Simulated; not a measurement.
# Se8Ho4Cu2K2, r2SCAN: a self-consistent calculation at fixed positions

Program: an electronic-structure code (development build), plane waves with its own PAW datasets. The cell is a slab in vacuum. It was generated, and needn't be a real material.

## Input

Lengths are in Å, energies in eV and positions fractional. Keys for the starting density, mixing and convergence are left out.

```yaml
crystal:
  lattice:
    - [7.390144, 0.0, 0.0]
    - [-0.127978, 14.551874, 0.0]
    - [0.0, 0.0, 20.89152388]
  atoms:
    - { symbol: Se, position: [0.272097, 0.745533, 0.55186344] }
    - { symbol: Se, position: [0.020606, 0.259946, 0.56665671] }
    - { symbol: Se, position: [0.047782, 0.005936, 0.46117969] }
    - { symbol: Se, position: [0.05407, 0.494384, 0.46475638] }
    - { symbol: Se, position: [0.5417, 0.891671, 0.40686357] }
    - { symbol: Se, position: [0.553412, 0.385144, 0.50919595] }
    - { symbol: Se, position: [0.541911, 0.11878, 0.51405742] }
    - { symbol: Se, position: [0.555585, 0.62546, 0.4123629] }
    - { symbol: Ho, position: [0.883663, 0.059934, 0.58904144] }
    - { symbol: Ho, position: [0.371592, 0.566724, 0.5381083] }
    - { symbol: Ho, position: [0.366052, 0.937969, 0.53659803] }
    - { symbol: Ho, position: [0.901789, 0.434616, 0.59313643] }
    - { symbol: Cu, position: [0.372934, 0.758783, 0.43102189] }
    - { symbol: Cu, position: [0.738795, 0.245385, 0.49653719] }
    - { symbol: K, position: [0.851498, 0.763468, 0.48172047] }
    - { symbol: K, position: [0.245921, 0.25078, 0.44087045] }
kpoints:
  mp_grid: { grid: [3, 2, 1], shift: [0.0, 0.5, 0.0] }
magnetization:
  spin_polarized: false
scf:
  occupations: { method: fermi_dirac }
hamiltonian:
  pseudopotentials: { kind: paw }
  xc: r2scan
efield:
  axis: 3
  dipole_correction: true
  amplitude: -0.186
basis:
  ecutwfc: 500
```

## Result

- Free energy: -105494.3598 eV per cell, -6593.3975 eV per atom (its zero depends on the PAW datasets)
- Energy extrapolated to zero smearing: -105493.4904 eV per cell
- Valence electrons: 268
- k-points at the start of the run: 3
- Spin: not polarised

Electrons near each atom are the smooth valence density's integral over a sphere (radii in Å: Se 1.40, Ho 1.40, Cu 1.40, K 1.40). The spheres may overlap, only waves up to 11 Å⁻¹ are summed, and the values aren't ionic charges.

| Atom | Electrons |
|---|---|
| Se 1 | 15.08 |
| Se 2 | 15.04 |
| Se 3 | 14.85 |
| Se 4 | 14.84 |
| Se 5 | 14.84 |
| Se 6 | 14.92 |
| Se 7 | 14.98 |
| Se 8 | 14.83 |
| Ho 9 | 18.79 |
| Ho 10 | 18.80 |
| Ho 11 | 18.77 |
| Ho 12 | 18.83 |
| Cu 13 | 18.34 |
| Cu 14 | 18.33 |
| K 15 | 7.80 |
| K 16 | 7.81 |

Long-wave Fourier components of the smooth valence density, as its integral over the cell times exp(-iG·r), in electrons:

| h k l | d, Å | Re | Im |
|---|---|---|---|
| 0 0 1 | 20.892 | -247 | 8.74 |
| 0 1 0 | 14.552 | 2.20 | -0.78 |
| 0 1 1 | 11.941 | 22.1 | 0.31 |
| 0 1 -1 | 11.941 | -26.0 | 5.04 |
| 0 0 2 | 10.446 | 191 | -15.2 |
| 0 1 2 | 8.486 | -38.2 | -4.29 |
| 0 1 -2 | 8.486 | 40.6 | -11.4 |
| 1 0 0 | 7.390 | -21.1 | -9.31 |
| 0 2 0 | 7.276 | 7.42 | 3.02 |
| 1 0 1 | 6.967 | 15.7 | 37.1 |
| 1 0 -1 | 6.967 | 26.7 | -15.9 |
| 0 0 3 | 6.964 | -118 | 18.3 |
| 0 2 1 | 6.871 | -4.80 | 9.75 |
| 0 2 -1 | 6.871 | -6.18 | -14.2 |

This state isn't known to be the ground state.
